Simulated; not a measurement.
# PtCdC6N6, PBE: a self-consistent calculation at fixed positions

Program: an electronic-structure code (development build), plane waves with its own PAW datasets. The cell is strained, with displaced atoms. It was generated, and needn't be a real material.

## Input

Lengths are in Å, energies in eV and positions fractional. Keys for the starting density, mixing and convergence are left out.

```yaml
crystal:
  lattice:
    - [-0.00188958, 5.61036191, 5.60435007]
    - [5.61085138, 0.00901159, 5.59344891]
    - [5.61483271, 5.60344206, 0.00503026]
  atoms:
    - { symbol: Pt, position: [0.00381816, 0.99486894, 0.99928223] }
    - { symbol: Cd, position: [0.49204379, 0.49983966, 0.5144793] }
    - { symbol: C, position: [0.82059436, 0.1833781, 0.8213587] }
    - { symbol: C, position: [0.81270155, 0.17881871, 0.18994739] }
    - { symbol: C, position: [0.18325048, 0.81701527, 0.18011972] }
    - { symbol: C, position: [0.18066721, 0.81530514, 0.82235581] }
    - { symbol: C, position: [0.81519705, 0.80634908, 0.18406359] }
    - { symbol: C, position: [0.18777607, 0.18243538, 0.80467409] }
    - { symbol: "N", position: [0.71153959, 0.28731989, 0.71296548] }
    - { symbol: "N", position: [0.71485663, 0.28516385, 0.28554053] }
    - { symbol: "N", position: [0.27610424, 0.71765281, 0.2923828] }
    - { symbol: "N", position: [0.29235772, 0.71712392, 0.70286918] }
    - { symbol: "N", position: [0.70676398, 0.71998583, 0.28513429] }
    - { symbol: "N", position: [0.29260034, 0.28849299, 0.70569382] }
kpoints:
  mp_grid: { grid: [3, 3, 3], shift: [0.0, 0.0, 0.0] }
magnetization:
  spin_polarized: false
scf:
  occupations: { method: fermi_dirac }
  lower_state_search: "off"
hamiltonian:
  pseudopotentials: { kind: paw }
  xc: pbe
basis:
  ecutwfc: 420
```

## Result

- Free energy: -24581.4110 eV per cell, -1755.8151 eV per atom (its zero depends on the PAW datasets)
- Energy extrapolated to zero smearing: -24581.4110 eV per cell
- Valence electrons: 92
- k-points at the start of the run: 14
- Spin: not polarised

Electrons near each atom are the smooth valence density's integral over a sphere (radii in Å: Pt 1.40, Cd 1.40, C 1.06, N 1.02). The spheres may overlap, only waves up to 11 Å⁻¹ are summed, and the values aren't ionic charges.

| Atom | Electrons |
|---|---|
| Pt 1 | 17.57 |
| Cd 2 | 18.54 |
| C 3 | 4.43 |
| C 4 | 4.71 |
| C 5 | 4.70 |
| C 6 | 4.42 |
| C 7 | 4.87 |
| C 8 | 4.52 |
| N 9 | 5.14 |
| N 10 | 5.34 |
| N 11 | 5.30 |
| N 12 | 5.14 |
| N 13 | 5.46 |
| N 14 | 5.24 |

Long-wave Fourier components of the smooth valence density, as its integral over the cell times exp(-iG·r), in electrons:

| h k l | d, Å | Re | Im |
|---|---|---|---|
| 1 0 0 | 6.479 | -0.31 | -1.27 |
| 1 1 1 | 6.476 | 0.14 | 0.97 |
| 0 0 1 | 6.468 | -0.70 | 1.48 |
| 0 1 0 | 6.462 | 0.23 | 0.74 |
| 0 1 1 | 5.614 | 51.3 | -1.00 |
| 1 0 1 | 5.602 | 51.4 | -0.65 |
| 1 1 0 | 5.596 | 51.1 | 1.19 |
| 1 1 2 | 3.966 | 20.7 | -1.02 |
| 1 0 -1 | 3.966 | 20.4 | 2.77 |
| 2 1 1 | 3.965 | 20.6 | -0.47 |
| 1 -1 0 | 3.965 | 20.3 | -0.25 |
| 1 2 1 | 3.961 | 20.2 | -0.47 |
| 0 1 -1 | 3.954 | 20.1 | 2.13 |
| 1 -1 -1 | 3.385 | -1.94 | -3.44 |

This state isn't known to be the ground state.
